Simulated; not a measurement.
# Cu2Sc2O4, r2SCAN +U: a self-consistent calculation at fixed positions

Program: an electronic-structure code (development build), plane waves with its own PAW datasets. The cell matches entry 4000164 of the Crystallography Open Database, at 0.989 times its volume per atom.

## Input

Lengths are in Å, energies in eV and positions fractional. Keys for the starting density, mixing and convergence are left out.

```yaml
crystal:
  lattice:
    - [3.21578142, 0.0, 0.0]
    - [-1.60789071, 2.7849514, 0.0]
    - [0.0, 0.0, 11.37156108]
  atoms:
    - { symbol: Cu, position: [0.3333, 0.6667, 0.25] }
    - { symbol: Cu, position: [0.6666, 0.3333, 0.75] }
    - { symbol: Sc, position: [0.0, 0.0, 0.0] }
    - { symbol: Sc, position: [0.0, 0.0, 0.5] }
    - { symbol: O, position: [0.3333, 0.6667, 0.08969] }
    - { symbol: O, position: [0.6666, 0.3333, 0.58969] }
    - { symbol: O, position: [0.3333, 0.6667, 0.41031] }
    - { symbol: O, position: [0.6667, 0.3334, 0.91031] }
kpoints:
  mp_grid: { grid: [6, 6, 2], shift: [0.0, 0.0, 0.5] }
magnetization:
  spin_polarized: true
scf:
  occupations: { method: cold, width: 0.0971 }
hamiltonian:
  pseudopotentials: { kind: paw }
  xc: r2scan
  hubbard:
    projectors: all-electron-ortho-atomic
    sites: [{ species: Cu, l: d, u: 6.46, j: 0.8 }]
total_charge: 1
basis:
  ecutwfc: 500
```

## Result

- Free energy: -19835.3673 eV per cell, -2479.4209 eV per atom (its zero depends on the PAW datasets)
- Energy extrapolated to zero smearing: -19835.3667 eV per cell
- Valence electrons: 83
- k-points at the start of the run: 36
- Spin: collinear
- Total spin moment of the cell: about 1.0 μB

Electrons near each atom are the smooth valence density's integral over a sphere (radii in Å: Cu 1.40, Sc 1.40, O 0.95). The spheres may overlap, only waves up to 11 Å⁻¹ are summed, and the values aren't ionic charges. The spin moments are the program's own, from other spheres that don't overlap.

| Atom | Electrons | Spin moment, μB |
|---|---|---|
| Cu 1 | 18.84 | 0.44 |
| Cu 2 | 18.84 | 0.44 |
| Sc 3 | 9.82 | 0.00 |
| Sc 4 | 9.82 | 0.00 |
| O 5 | 5.79 | 0.02 |
| O 6 | 5.79 | 0.02 |
| O 7 | 5.79 | 0.02 |
| O 8 | 5.79 | 0.02 |

Long-wave Fourier components of the smooth valence density, as its integral over the cell times exp(-iG·r), in electrons:

| h k l | d, Å | Re | Im |
|---|---|---|---|
| 0 0 2 | 5.686 | -6.96 | 0.00 |
| 0 0 4 | 2.843 | 29.1 | 0.00 |
| 0 1 0 | 2.785 | -10.9 | 0.00 |
| 1 0 0 | 2.785 | -10.9 | -0.01 |
| 1 -1 0 | 2.785 | -10.9 | -0.01 |
| 0 1 1 | 2.705 | 31.6 | 0.00 |
| 0 1 -1 | 2.705 | -31.7 | 0.00 |
| 1 0 1 | 2.705 | -31.6 | -0.01 |
| 1 0 -1 | 2.705 | 31.6 | 0.01 |
| 1 -1 1 | 2.705 | 31.6 | 0.01 |
| 1 -1 -1 | 2.705 | -31.6 | -0.01 |
| 0 1 2 | 2.501 | 20.4 | 0.00 |
| 0 1 -2 | 2.501 | 20.4 | 0.00 |
| 1 0 2 | 2.501 | 20.4 | 0.01 |

This state isn't known to be the ground state.
